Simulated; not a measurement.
# Bi2IYO4, r2SCAN: a self-consistent calculation at fixed positions

Program: an electronic-structure code (development build), plane waves with its own PAW datasets. The cell is a known structure type with other elements put in, at an estimated volume. It was generated, and needn't be a real material.

## Input

Lengths are in Å, energies in eV and positions fractional. Keys for the starting density, mixing and convergence are left out.

```yaml
crystal:
  lattice:
    - [3.969403, 0.0, 0.0]
    - [0.0, 3.969403, 0.0]
    - [0.0, 0.0, 9.717461]
  atoms:
    - { symbol: Bi, position: [0.5, 0.5, 0.7409] }
    - { symbol: Bi, position: [0.5, 0.5, 0.2591] }
    - { symbol: I, position: [0.0, 0.0, 0.5] }
    - { symbol: "Y", position: [0.0, 0.0, 0.0] }
    - { symbol: O, position: [0.5, 0.0, 0.857] }
    - { symbol: O, position: [0.0, 0.5, 0.857] }
    - { symbol: O, position: [0.5, 0.0, 0.143] }
    - { symbol: O, position: [0.0, 0.5, 0.143] }
kpoints:
  mp_grid: { grid: [5, 5, 2], shift: [0.0, 0.0, 0.0] }
magnetization:
  spin_polarized: false
scf:
  occupations: { method: fermi_dirac }
  lower_state_search: "off"
hamiltonian:
  pseudopotentials: { kind: paw }
  xc: r2scan
basis:
  ecutwfc: 500
```

## Result

- Free energy: -38490.4213 eV per cell, -4811.3027 eV per atom (its zero depends on the PAW datasets)
- Energy extrapolated to zero smearing: -38490.4213 eV per cell
- Valence electrons: 82
- k-points at the start of the run: 12
- Spin: not polarised

Electrons near each atom are the smooth valence density's integral over a sphere (radii in Å: Bi 1.40, I 1.40, Y 1.40, O 0.95). The spheres may overlap, only waves up to 11 Å⁻¹ are summed, and the values aren't ionic charges.

| Atom | Electrons |
|---|---|
| Bi 1 | 12.62 |
| Bi 2 | 12.62 |
| I 3 | 15.14 |
| Y 4 | 8.77 |
| O 5 | 5.69 |
| O 6 | 5.69 |
| O 7 | 5.69 |
| O 8 | 5.69 |

Long-wave Fourier components of the smooth valence density, as the integral over the cell of the density times exp(-iG·r), in electrons:

| h k l | d, Å | Re | Im |
|---|---|---|---|
| 0 0 1 | 9.717 | 7.00 | 0.00 |
| 0 0 2 | 4.859 | -5.65 | 0.00 |
| 0 1 0 | 3.969 | -0.53 | 0.00 |
| 1 0 0 | 3.969 | -0.53 | 0.00 |
| 0 1 1 | 3.675 | -4.23 | 0.00 |
| 0 1 -1 | 3.675 | -4.23 | 0.00 |
| 1 0 1 | 3.675 | -4.23 | 0.00 |
| 1 0 -1 | 3.675 | -4.23 | 0.00 |
| 0 0 3 | 3.239 | -19.4 | 0.00 |
| 0 1 2 | 3.074 | 31.7 | 0.00 |
| 0 1 -2 | 3.074 | 31.7 | 0.00 |
| 1 0 2 | 3.074 | 31.7 | 0.00 |
| 1 0 -2 | 3.074 | 31.7 | 0.00 |
| 1 1 0 | 2.807 | 11.5 | 0.00 |

This state isn't known to be the ground state.
